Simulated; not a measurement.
# Bi2Cd2Se4I2, a composed functional: a self-consistent calculation at fixed positions

Program: an electronic-structure code (development build), plane waves with its own PAW datasets. The cell is a crystal's, with a point defect. It was generated, and needn't be a real material.

## Input

Lengths are in Å, energies in eV and positions fractional. Keys for the starting density, mixing and convergence are left out.

```yaml
crystal:
  lattice:
    - [0.007636, 4.180053, -0.048713]
    - [6.790983, -2.077586, -0.005999]
    - [0.201055, 0.118719, -10.293464]
  atoms:
    - { symbol: Bi, position: [0.288104, 0.5834, 0.305374] }
    - { symbol: Bi, position: [0.671017, 0.417377, 0.681288] }
    - { symbol: Cd, position: [0.972501, 0.011707, 0.519352] }
    - { symbol: Cd, position: [0.056465, 0.986953, 0.970449] }
    - { symbol: Se, position: [0.336459, 0.724424, 0.916714] }
    - { symbol: I, position: [0.679718, 0.306519, 0.070224] }
    - { symbol: Se, position: [0.970638, 0.859235, 0.268987] }
    - { symbol: Se, position: [0.132094, 0.180087, 0.725607] }
    - { symbol: Se, position: [0.338372, 0.721043, 0.552572] }
    - { symbol: I, position: [0.623081, 0.295416, 0.431247] }
kpoints:
  mp_grid: { grid: [5, 3, 2], shift: [0.0, 0.0, 0.0] }
magnetization:
  spin_polarized: false
scf:
  occupations: { method: fermi_dirac }
  lower_state_search: "off"
hamiltonian:
  pseudopotentials: { kind: paw }
  xc: { exchange: { pbe: 0.34, slater: 0.66 }, correlation: lyp }
basis:
  ecutwfc: 420
```

## Result

- Free energy: -76751.0057 eV per cell, -7675.1006 eV per atom (its zero depends on the PAW datasets)
- Energy extrapolated to zero smearing: -76750.9677 eV per cell
- Valence electrons: 168
- k-points at the start of the run: 16
- Spin: not polarised

Electrons near each atom are the smooth valence density's integral over a sphere (radii in Å: Bi 1.40, Cd 1.40, Se 1.40, I 1.40). The spheres may overlap, only waves up to 11 Å⁻¹ are summed, and the values aren't ionic charges.

| Atom | Electrons |
|---|---|
| Bi 1 | 12.73 |
| Bi 2 | 12.85 |
| Cd 3 | 18.76 |
| Cd 4 | 18.62 |
| Se 5 | 14.81 |
| I 6 | 15.04 |
| Se 7 | 14.91 |
| Se 8 | 15.22 |
| Se 9 | 14.95 |
| I 10 | 15.20 |

Long-wave Fourier components of the smooth valence density, as its integral over the cell times exp(-iG·r), in electrons:

| h k l | d, Å | Re | Im |
|---|---|---|---|
| 0 0 1 | 10.290 | -16.1 | 4.43 |
| 0 1 0 | 6.793 | 15.1 | -1.21 |
| 0 1 1 | 5.732 | 16.8 | 7.56 |
| 0 1 -1 | 5.608 | -6.03 | -1.53 |
| 0 0 2 | 5.145 | 25.4 | 3.05 |
| 0 1 2 | 4.149 | 4.47 | 5.55 |
| 0 1 -2 | 4.055 | 38.3 | -1.72 |
| 1 0 0 | 3.998 | 16.6 | -12.5 |
| 1 -1 0 | 3.991 | 14.5 | -10.6 |
| 1 0 1 | 3.764 | 15.1 | -4.92 |
| 1 -1 1 | 3.740 | -13.2 | -0.73 |
| 1 -1 -1 | 3.702 | 3.10 | -14.9 |
| 1 0 -1 | 3.691 | -9.49 | -3.15 |
| 0 0 3 | 3.430 | 17.6 | 15.3 |

This state isn't known to be the ground state.
